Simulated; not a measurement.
# Ba2ZnCo2, a composed functional: a self-consistent calculation at fixed positions

Program: an electronic-structure code (development build), plane waves with its own PAW datasets. The cell is a known structure type with other elements put in, at an estimated volume. It was generated, and needn't be a real material.

## Input

Lengths are in Å, energies in eV and positions fractional. Keys for the starting density, mixing and convergence are left out.

```yaml
crystal:
  lattice:
    - [0.0, 4.25088, 0.0]
    - [4.25088, 0.0, 0.0]
    - [2.12544, 2.12544, -6.682952]
  atoms:
    - { symbol: Ba, position: [0.3443, 0.3443, 0.3114] }
    - { symbol: Ba, position: [0.6557, 0.6557, 0.6886] }
    - { symbol: Zn, position: [0.0, 0.0, 0.0] }
    - { symbol: Co, position: [0.1411, 0.1411, 0.7178] }
    - { symbol: Co, position: [0.8589, 0.8589, 0.2822] }
kpoints:
  mp_grid: { grid: [3, 3, 2], shift: [0, 0, 0] }
magnetization:
  spin_polarized: false
scf:
  occupations: { method: fermi_dirac, width: 0.0769 }
hamiltonian:
  pseudopotentials: { kind: paw }
  xc:
    exchange: pbe
    correlation: pbe
    exx: { coeff: 0.481, omega: 0.162 }
basis:
  ecutwfc: 420
```

## Result

The hybrid ran on the mesh above. Its free energy and density were then corrected to a 5×5×3 mesh, by adding the change that a PBE run showed between the two meshes.

- Free energy: -25472.1345 eV per cell, -5094.4269 eV per atom (its zero depends on the PAW datasets)
- Valence electrons: 66
- k-points at the start of the run: 8
- Spin: not polarised

Electrons near each atom are the smooth valence density's integral over a sphere (radii in Å: Ba 1.40, Zn 1.40, Co 1.39). The spheres may overlap, only waves up to 11 Å⁻¹ are summed, and the values aren't ionic charges.

| Atom | Electrons |
|---|---|
| Ba 1 | 7.46 |
| Ba 2 | 7.46 |
| Zn 3 | 12.62 |
| Co 4 | 17.20 |
| Co 5 | 17.20 |

Long-wave Fourier components of the smooth valence density, as its integral over the cell times exp(-iG·r), in electrons:

| h k l | d, Å | Re | Im |
|---|---|---|---|
| 0 0 1 | 6.683 | -1.23 | 0.00 |
| 0 1 0 | 4.051 | 22.2 | 0.00 |
| 0 1 1 | 4.051 | 22.3 | 0.00 |
| 1 0 0 | 4.051 | 22.2 | 0.00 |
| 1 0 1 | 4.051 | 22.3 | 0.00 |
| 0 0 2 | 3.341 | -22.1 | 0.00 |
| 0 1 2 | 3.076 | -7.38 | 0.00 |
| 0 1 -1 | 3.076 | -7.39 | 0.00 |
| 1 0 2 | 3.076 | -7.38 | 0.00 |
| 1 0 -1 | 3.076 | -7.39 | 0.00 |
| 1 1 1 | 3.006 | 40.8 | 0.00 |
| 1 -1 0 | 3.006 | 40.8 | 0.00 |
| 1 1 0 | 2.741 | 1.02 | 0.00 |
| 1 1 2 | 2.741 | 1.07 | 0.00 |

This state isn't known to be the ground state.
